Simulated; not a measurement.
# Au2I6Rb2, PBE: a self-consistent calculation at fixed positions

Program: an electronic-structure code (development build), plane waves with its own PAW datasets. The cell is a known structure type with other elements put in, at an estimated volume. It was generated, and needn't be a real material.

## Input

Lengths are in Å, energies in eV and positions fractional. Keys for the starting density, mixing and convergence are left out.

```yaml
crystal:
  lattice:
    - [0.0, 8.236098, 0.0]
    - [8.236098, 0.0, 0.0]
    - [4.118049, 4.118049, -6.011039]
  atoms:
    - { symbol: Au, position: [0.0, 0.0, 0.0] }
    - { symbol: Au, position: [0.5, 0.5, 0.0] }
    - { symbol: I, position: [0.2258, 0.2258, 0.0] }
    - { symbol: I, position: [0.2258, 0.7742, 0.0] }
    - { symbol: I, position: [0.7742, 0.7742, 0.0] }
    - { symbol: I, position: [0.7742, 0.2258, 0.0] }
    - { symbol: I, position: [0.7139, 0.7139, 0.5722] }
    - { symbol: I, position: [0.2861, 0.2861, 0.4278] }
    - { symbol: Rb, position: [0.75, 0.25, 0.5] }
    - { symbol: Rb, position: [0.25, 0.75, 0.5] }
kpoints:
  mp_grid: { grid: [3, 3, 3], shift: [0.0, 0.0, 0.0] }
magnetization:
  spin_polarized: false
scf:
  occupations: { method: cold, width: 0.0107 }
  lower_state_search: "off"
hamiltonian:
  pseudopotentials: { kind: paw }
  xc: pbe
basis:
  ecutwfc: 420
```

## Result

- Free energy: -77917.4205 eV per cell, -7791.7421 eV per atom (its zero depends on the PAW datasets)
- Energy extrapolated to zero smearing: -77917.4205 eV per cell
- Valence electrons: 158
- k-points at the start of the run: 6
- Spin: not polarised

Electrons near each atom are the smooth valence density's integral over a sphere (radii in Å: Au 1.40, I 1.40, Rb 1.40). The spheres may overlap, only waves up to 11 Å⁻¹ are summed, and the values aren't ionic charges.

| Atom | Electrons |
|---|---|
| Au 1 | 17.93 |
| Au 2 | 17.85 |
| I 3 | 15.10 |
| I 4 | 15.10 |
| I 5 | 15.10 |
| I 6 | 15.10 |
| I 7 | 15.14 |
| I 8 | 15.14 |
| Rb 9 | 7.42 |
| Rb 10 | 7.42 |

Long-wave Fourier components of the smooth valence density, as the integral over the cell of the density times exp(-iG·r), in electrons:

| h k l | d, Å | Re | Im |
|---|---|---|---|
| 0 1 0 | 6.795 | 2.31 | 0.00 |
| 0 1 1 | 6.795 | 2.31 | 0.00 |
| 1 0 0 | 6.795 | 2.31 | 0.00 |
| 1 0 1 | 6.795 | 2.31 | 0.00 |
| 0 0 1 | 6.011 | 51.5 | 0.00 |
| 1 1 1 | 5.824 | 49.5 | 0.00 |
| 1 -1 0 | 5.824 | 49.5 | 0.00 |
| 1 1 0 | 4.183 | 18.7 | 0.00 |
| 1 1 2 | 4.183 | 18.7 | 0.00 |
| 1 -1 1 | 4.183 | 18.7 | 0.00 |
| 1 -1 -1 | 4.183 | 18.7 | 0.00 |
| 0 2 1 | 4.118 | 17.2 | 0.00 |
| 2 0 1 | 4.118 | 17.2 | 0.00 |
| 0 1 2 | 3.603 | 21.7 | 0.00 |

This state isn't known to be the ground state.
